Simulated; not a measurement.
# HgAs2O6, Hartree-Fock: a self-consistent calculation at fixed positions

Program: an electronic-structure code (development build), plane waves with its own PAW datasets. The cell is strained, with displaced atoms. It was generated, and needn't be a real material.

## Input

Lengths are in Å, energies in eV and positions fractional. Keys for the starting density, mixing and convergence are left out.

```yaml
crystal:
  lattice:
    - [4.761208, 0.009102, 0.010439]
    - [-2.372721, 4.179783, -0.045218]
    - [0.01073, -0.047473, 4.987585]
  atoms:
    - { symbol: Hg, position: [0.0127, 0.001336, 0.032104] }
    - { symbol: As, position: [0.357951, 0.696265, 0.463508] }
    - { symbol: As, position: [0.640441, 0.345055, 0.571473] }
    - { symbol: O, position: [0.408109, 0.980798, 0.297969] }
    - { symbol: O, position: [0.041433, 0.355399, 0.28088] }
    - { symbol: O, position: [0.66336, 0.625565, 0.298251] }
    - { symbol: O, position: [0.978924, 0.571818, 0.692827] }
    - { symbol: O, position: [0.640446, 0.997405, 0.743531] }
    - { symbol: O, position: [0.389172, 0.409136, 0.691025] }
kpoints:
  mp_grid: { grid: [3, 3, 2], shift: [0, 0, 0] }
magnetization:
  spin_polarized: false
scf:
  occupations: { method: fermi_dirac }
hamiltonian:
  pseudopotentials: { kind: paw }
  xc: hf
basis:
  ecutwfc: 420
```

## Result

The hybrid ran on the mesh above. Its free energy and density were then corrected to a 4×4×4 mesh, by adding the change that a PBE run showed between the two meshes.

- Free energy: -26661.4351 eV per cell, -2962.3817 eV per atom (its zero depends on the PAW datasets)
- Valence electrons: 86
- k-points at the start of the run: 10
- Spin: not polarised

Electrons near each atom are the smooth valence density's integral over a sphere (radii in Å: Hg 1.40, As 1.40, O 0.95). The spheres may overlap, only waves up to 11 Å⁻¹ are summed, and the values aren't ionic charges.

| Atom | Electrons |
|---|---|
| Hg 1 | 18.47 |
| As 2 | 16.77 |
| As 3 | 17.41 |
| O 4 | 6.15 |
| O 5 | 5.91 |
| O 6 | 5.93 |
| O 7 | 6.14 |
| O 8 | 5.84 |
| O 9 | 6.27 |

Long-wave Fourier components of the smooth valence density, as the integral over the cell of the density times exp(-iG·r), in electrons:

| h k l | d, Å | Re | Im |
|---|---|---|---|
| 0 0 1 | 4.987 | -15.3 | -1.01 |
| 0 1 0 | 4.184 | -0.70 | 0.91 |
| 1 0 0 | 4.145 | -3.28 | 0.39 |
| 1 -1 0 | 4.131 | 1.87 | 0.96 |
| 0 1 -1 | 3.236 | 18.0 | 3.62 |
| 1 -1 1 | 3.202 | 25.9 | -3.33 |
| 1 0 -1 | 3.196 | 32.1 | 4.40 |
| 1 0 1 | 3.179 | 18.8 | -4.24 |
| 0 1 1 | 3.175 | 30.1 | -7.77 |
| 1 -1 -1 | 3.161 | 14.9 | 3.48 |
| 0 0 2 | 2.493 | 2.75 | -6.68 |
| 1 1 0 | 2.411 | 14.3 | -3.70 |
| 1 -2 0 | 2.403 | 13.5 | 5.15 |
| 2 -1 0 | 2.381 | 19.8 | 2.31 |

This state isn't known to be the ground state.
